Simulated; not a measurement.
# YSe, PBE: a self-consistent calculation at fixed positions

Program: an electronic-structure code (development build), plane waves with its own PAW datasets. The cell is a known structure type with other elements put in, at an estimated volume, with no exact symmetry. It was generated, and needn't be a real material.

## Input

Lengths are in Å, energies in eV and positions fractional. Keys for the starting density, mixing and convergence are left out.

```yaml
crystal:
  lattice:
    - [0.01161311, 2.85071449, 2.81808029]
    - [2.85973712, -0.01045309, 2.84014649]
    - [2.84825378, 2.86129735, 0.00103025]
  atoms:
    - { symbol: "Y", position: [0.45096, 0.558297, 0.466872] }
    - { symbol: Se, position: [0.97663, 0.999743, 0.020885] }
kpoints:
  mp_grid: { grid: [6, 5, 6], shift: [0.0, 0.0, 0.0] }
magnetization:
  spin_polarized: false
scf:
  occupations: { method: fermi_dirac, width: 0.0618 }
  lower_state_search: "off"
hamiltonian:
  pseudopotentials: { kind: paw }
  xc: pbe
basis:
  ecutwfc: 420
```

## Result

- Free energy: -9321.0767 eV per cell, -4660.5383 eV per atom (its zero depends on the PAW datasets)
- Energy extrapolated to zero smearing: -9321.0702 eV per cell
- Valence electrons: 27
- k-points at the start of the run: 92
- Spin: not polarised

Electrons near each atom are the smooth valence density's integral over a sphere (radii in Å: Y 1.40, Se 1.40). The spheres may overlap, only waves up to 11 Å⁻¹ are summed, and the values aren't ionic charges.

| Atom | Electrons |
|---|---|
| Y 1 | 9.00 |
| Se 2 | 15.27 |

Long-wave Fourier components of the smooth valence density, as its integral over the cell times exp(-iG·r), in electrons:

| h k l | d, Å | Re | Im |
|---|---|---|---|
| 0 1 0 | 3.303 | 6.15 | 2.14 |
| 1 1 1 | 3.287 | 5.82 | -0.68 |
| 0 0 1 | 3.285 | 5.78 | -2.74 |
| 1 0 0 | 3.269 | 5.90 | -0.08 |
| 1 0 1 | 2.861 | 14.9 | 2.63 |
| 0 1 1 | 2.848 | 15.3 | -2.14 |
| 1 1 0 | 2.829 | 15.2 | 1.26 |
| 0 1 -1 | 2.019 | 10.2 | -0.51 |
| 1 1 2 | 2.019 | 10.5 | 0.10 |
| 1 -1 0 | 2.018 | 10.0 | 2.92 |
| 1 2 1 | 2.015 | 10.7 | -0.46 |
| 2 1 1 | 2.004 | 10.2 | 2.52 |
| 1 0 -1 | 1.999 | 10.3 | 2.42 |
| 1 -1 1 | 1.728 | 5.30 | -1.46 |

This state isn't known to be the ground state.
